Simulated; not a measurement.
# HgYb, r2SCAN: a self-consistent calculation at fixed positions

Program: an electronic-structure code (development build), plane waves with its own PAW datasets. The cell matches entry 1537666 of the Crystallography Open Database, at 0.970 times its volume per atom.

## Input

Lengths are in Å, energies in eV and positions fractional. Keys for the starting density, mixing and convergence are left out.

```yaml
crystal:
  lattice:
    - [3.69702716, 0.0, 0.0]
    - [0.0, 3.69702716, 0.0]
    - [0.0, 0.0, 3.69702716]
  atoms:
    - { symbol: Hg, position: [0.0, 0.0, 0.0] }
    - { symbol: Yb, position: [0.5, 0.5, 0.5] }
kpoints:
  mp_grid: { grid: [5, 5, 5], shift: [0.5, 0.5, 0.5] }
magnetization:
  spin_polarized: false
scf:
  occupations: { method: fermi_dirac, width: 0.0375 }
  lower_state_search: standard
hamiltonian:
  pseudopotentials: { kind: paw }
  xc: r2scan
basis:
  ecutwfc: 500
```

## Result

- Free energy: -27634.9054 eV per cell, -13817.4527 eV per atom (its zero depends on the PAW datasets)
- Energy extrapolated to zero smearing: -27634.9006 eV per cell
- Valence electrons: 44
- k-points at the start of the run: 10
- Spin: not polarised

Electrons near each atom are the smooth valence density's integral over a sphere (radii in Å: Hg 1.40, Yb 1.40). The spheres may overlap, only waves up to 11 Å⁻¹ are summed, and the values aren't ionic charges.

| Atom | Electrons |
|---|---|
| Hg 1 | 18.70 |
| Yb 2 | 22.02 |

Long-wave Fourier components of the smooth valence density, as its integral over the cell times exp(-iG·r), in electrons:

| h k l | d, Å | Re | Im |
|---|---|---|---|
| 0 0 1 | 3.697 | -3.74 | 0.00 |
| 0 1 0 | 3.697 | -3.74 | 0.00 |
| 1 0 0 | 3.697 | -3.74 | 0.00 |
| 0 1 1 | 2.614 | 26.0 | 0.00 |
| 0 1 -1 | 2.614 | 26.0 | 0.00 |
| 1 0 1 | 2.614 | 26.0 | 0.00 |
| 1 0 -1 | 2.614 | 26.0 | 0.00 |
| 1 1 0 | 2.614 | 26.0 | 0.00 |
| 1 -1 0 | 2.614 | 26.0 | 0.00 |
| 1 1 1 | 2.135 | -4.36 | 0.00 |
| 1 1 -1 | 2.135 | -4.36 | 0.00 |
| 1 -1 1 | 2.135 | -4.36 | 0.00 |
| 1 -1 -1 | 2.135 | -4.36 | 0.00 |
| 0 0 2 | 1.849 | 17.7 | 0.00 |

This state isn't known to be the ground state.
